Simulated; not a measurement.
# Te4Dy8, a composed functional: a self-consistent calculation at fixed positions

Program: an electronic-structure code (development build), plane waves with its own PAW datasets. The cell is a slab in vacuum. It was generated, and needn't be a real material.

## Input

Lengths are in Å, energies in eV and positions fractional. Keys for the starting density, mixing and convergence are left out.

```yaml
crystal:
  lattice:
    - [5.370109, 0.0, 0.0]
    - [2.677772, -4.605673, 0.0]
    - [0.0, 0.0, 28.541161]
  atoms:
    - { symbol: Te, position: [0.303236, 0.269315, 0.130826] }
    - { symbol: Te, position: [0.613624, 0.579231, 0.284448] }
    - { symbol: Te, position: [0.954187, 0.898444, 0.437755] }
    - { symbol: Te, position: [0.282742, 0.231253, 0.58677] }
    - { symbol: Dy, position: [0.29221, 0.288688, 0.016814] }
    - { symbol: Dy, position: [0.625514, 0.60634, 0.171369] }
    - { symbol: Dy, position: [0.966664, 0.897542, 0.320857] }
    - { symbol: Dy, position: [0.263829, 0.242429, 0.472036] }
    - { symbol: Dy, position: [0.958722, 0.942926, 0.093368] }
    - { symbol: Dy, position: [0.291264, 0.25634, 0.248346] }
    - { symbol: Dy, position: [0.601807, 0.572017, 0.398476] }
    - { symbol: Dy, position: [0.952133, 0.897636, 0.549407] }
kpoints:
  mp_grid: { grid: [4, 4, 1], shift: [0.0, 0.0, 0.0] }
magnetization:
  spin_polarized: false
scf:
  occupations: { method: fermi_dirac, width: 0.0268 }
  lower_state_search: standard
hamiltonian:
  pseudopotentials: { kind: paw }
  xc: { exchange: r2scan, correlation: pbesol }
basis:
  ecutwfc: 500
```

## Result

- Free energy: -113020.6708 eV per cell, -9418.3892 eV per atom (its zero depends on the PAW datasets)
- Energy extrapolated to zero smearing: -113020.4083 eV per cell
- Valence electrons: 224
- k-points at the start of the run: 10
- Spin: not polarised

Electrons near each atom are the smooth valence density's integral over a sphere (radii in Å: Te 1.40, Dy 1.40). The spheres may overlap, only waves up to 11 Å⁻¹ are summed, and the values aren't ionic charges.

| Atom | Electrons |
|---|---|
| Te 1 | 14.22 |
| Te 2 | 14.23 |
| Te 3 | 14.23 |
| Te 4 | 14.15 |
| Dy 5 | 17.70 |
| Dy 6 | 17.81 |
| Dy 7 | 17.82 |
| Dy 8 | 17.81 |
| Dy 9 | 17.77 |
| Dy 10 | 17.82 |
| Dy 11 | 17.81 |
| Dy 12 | 17.73 |

Long-wave Fourier components of the smooth valence density, as its integral over the cell times exp(-iG·r), in electrons:

| h k l | d, Å | Re | Im |
|---|---|---|---|
| 0 0 1 | 28.541 | -37.9 | -103 |
| 0 0 2 | 14.271 | 26.8 | -21.5 |
| 0 0 3 | 9.514 | -15.3 | -7.96 |
| 0 0 4 | 7.135 | 2.56 | -22.3 |
| 0 0 5 | 5.708 | -0.20 | -3.19 |
| 0 0 6 | 4.757 | -18.9 | 23.1 |
| 1 0 0 | 4.643 | 8.36 | -25.9 |
| 1 1 0 | 4.636 | -14.8 | 21.9 |
| 0 1 0 | 4.606 | 8.78 | -17.0 |
| 1 0 1 | 4.582 | -8.97 | 3.73 |
| 1 0 -1 | 4.582 | -22.2 | -17.3 |
| 1 1 1 | 4.576 | -19.0 | -8.34 |
| 1 1 -1 | 4.576 | -1.64 | 3.05 |
| 0 1 1 | 4.547 | -5.73 | -1.61 |

This state isn't known to be the ground state.
